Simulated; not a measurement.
# NdBi2O4Cl, r2SCAN: a self-consistent calculation at fixed positions

Program: an electronic-structure code (development build), plane waves with its own PAW datasets. The cell is a slab in vacuum. It was generated, and needn't be a real material.

## Input

Lengths are in Å, energies in eV and positions fractional. Keys for the starting density, mixing and convergence are left out.

```yaml
crystal:
  lattice:
    - [8.892685, 0.0, 0.0]
    - [0.046924, -3.726582, 0.0]
    - [0.0, 0.0, 18.99100825]
  atoms:
    - { symbol: Nd, position: [0.008396, 0.035408, 0.55224033] }
    - { symbol: Bi, position: [0.711644, 0.521871, 0.45008132] }
    - { symbol: Bi, position: [0.291601, 0.525543, 0.4485346] }
    - { symbol: O, position: [0.846479, 0.99747, 0.45040963] }
    - { symbol: O, position: [0.850964, 0.531594, 0.54854825] }
    - { symbol: O, position: [0.163726, 0.020888, 0.44758024] }
    - { symbol: O, position: [0.17181, 0.515786, 0.54471043] }
    - { symbol: Cl, position: [0.49477, 0.0043, 0.55241976] }
kpoints:
  mp_grid: { grid: [2, 5, 1], shift: [0.5, 0.0, 0.0] }
magnetization:
  spin_polarized: false
scf:
  occupations: { method: cold, width: 0.1339 }
hamiltonian:
  pseudopotentials: { kind: paw }
  xc: r2scan
efield:
  axis: 3
  dipole_correction: true
basis:
  ecutwfc: 500
```

## Result

- Free energy: -35524.7489 eV per cell, -4440.5936 eV per atom (its zero depends on the PAW datasets)
- Energy extrapolated to zero smearing: -35524.7308 eV per cell
- Valence electrons: 75
- k-points at the start of the run: 5
- Spin: not polarised

Electrons near each atom are the smooth valence density's integral over a sphere (radii in Å: Nd 1.40, Bi 1.40, O 0.95, Cl 1.28). The spheres may overlap, only waves up to 11 Å⁻¹ are summed, and the values aren't ionic charges.

| Atom | Electrons |
|---|---|
| Nd 1 | 11.53 |
| Bi 2 | 12.66 |
| Bi 3 | 12.76 |
| O 4 | 5.64 |
| O 5 | 5.64 |
| O 6 | 5.67 |
| O 7 | 5.68 |
| Cl 8 | 6.12 |

Long-wave Fourier components of the smooth valence density, as its integral over the cell times exp(-iG·r), in electrons:

| h k l | d, Å | Re | Im |
|---|---|---|---|
| 0 0 1 | 18.991 | -70.2 | -2.81 |
| 0 0 2 | 9.495 | 56.8 | 5.05 |
| 1 0 0 | 8.892 | 11.7 | -1.46 |
| 1 0 1 | 8.053 | -11.1 | 4.80 |
| 1 0 -1 | 8.053 | -11.1 | -2.12 |
| 1 0 2 | 6.490 | 9.22 | -7.33 |
| 1 0 -2 | 6.490 | 9.40 | 5.30 |
| 0 0 3 | 6.330 | -38.0 | -6.36 |
| 1 0 3 | 5.157 | -6.36 | 8.68 |
| 1 0 -3 | 5.157 | -6.86 | -7.56 |
| 0 0 4 | 4.748 | 17.6 | 6.69 |
| 2 0 0 | 4.446 | -13.1 | 0.72 |
| 2 0 1 | 4.329 | 12.5 | 9.60 |
| 2 0 -1 | 4.329 | 12.4 | -10.9 |

This state isn't known to be the ground state.
